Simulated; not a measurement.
# TbSe, a composed functional: a self-consistent calculation at fixed positions

Program: an electronic-structure code (development build), plane waves with its own PAW datasets. The cell is a known structure type with other elements put in, at an estimated volume. It was generated, and needn't be a real material.

## Input

Lengths are in Å, energies in eV and positions fractional. Keys for the starting density, mixing and convergence are left out.

```yaml
crystal:
  lattice:
    - [0.0, 2.983687, 2.983687]
    - [2.983687, 0.0, 2.983687]
    - [2.983687, 2.983687, 0.0]
  atoms:
    - { symbol: Tb, position: [0.0, 0.0, 0.0] }
    - { symbol: Se, position: [0.5, 0.5, 0.5] }
kpoints:
  mp_grid: { grid: [5, 5, 5], shift: [0.0, 0.0, 0.0] }
magnetization:
  spin_polarized: false
scf:
  occupations: { method: fermi_dirac }
  lower_state_search: "off"
hamiltonian:
  pseudopotentials: { kind: paw }
  xc: { exchange: { rpbe: 0.73, slater: 0.27 }, correlation: pbesol }
basis:
  ecutwfc: 420
```

## Result

- Free energy: -15333.0070 eV per cell, -7666.5035 eV per atom (its zero depends on the PAW datasets)
- Energy extrapolated to zero smearing: -15332.5855 eV per cell
- Valence electrons: 35
- k-points at the start of the run: 10
- Spin: not polarised

Electrons near each atom are the smooth valence density's integral over a sphere (radii in Å: Tb 1.40, Se 1.40). The spheres may overlap, only waves up to 11 Å⁻¹ are summed, and the values aren't ionic charges.

| Atom | Electrons |
|---|---|
| Tb 1 | 16.86 |
| Se 2 | 15.18 |

Long-wave Fourier components of the smooth valence density, as its integral over the cell times exp(-iG·r), in electrons:

| h k l | d, Å | Re | Im |
|---|---|---|---|
| 0 0 1 | 3.445 | 0.97 | 0.00 |
| 0 1 0 | 3.445 | 0.97 | 0.00 |
| 1 0 0 | 3.445 | 0.97 | 0.00 |
| 1 1 1 | 3.445 | 0.97 | 0.00 |
| 0 1 1 | 2.984 | 22.5 | 0.00 |
| 1 0 1 | 2.984 | 22.5 | 0.00 |
| 1 1 0 | 2.984 | 22.5 | 0.00 |
| 1 2 1 | 2.110 | 16.5 | 0.00 |
| 2 1 1 | 2.110 | 16.5 | 0.00 |
| 0 1 -1 | 2.110 | 16.5 | 0.00 |
| 1 0 -1 | 2.110 | 16.5 | 0.00 |
| 1 1 2 | 2.110 | 16.5 | 0.00 |
| 1 -1 0 | 2.110 | 16.5 | 0.00 |
| 0 1 2 | 1.799 | -0.22 | 0.00 |

This state isn't known to be the ground state.
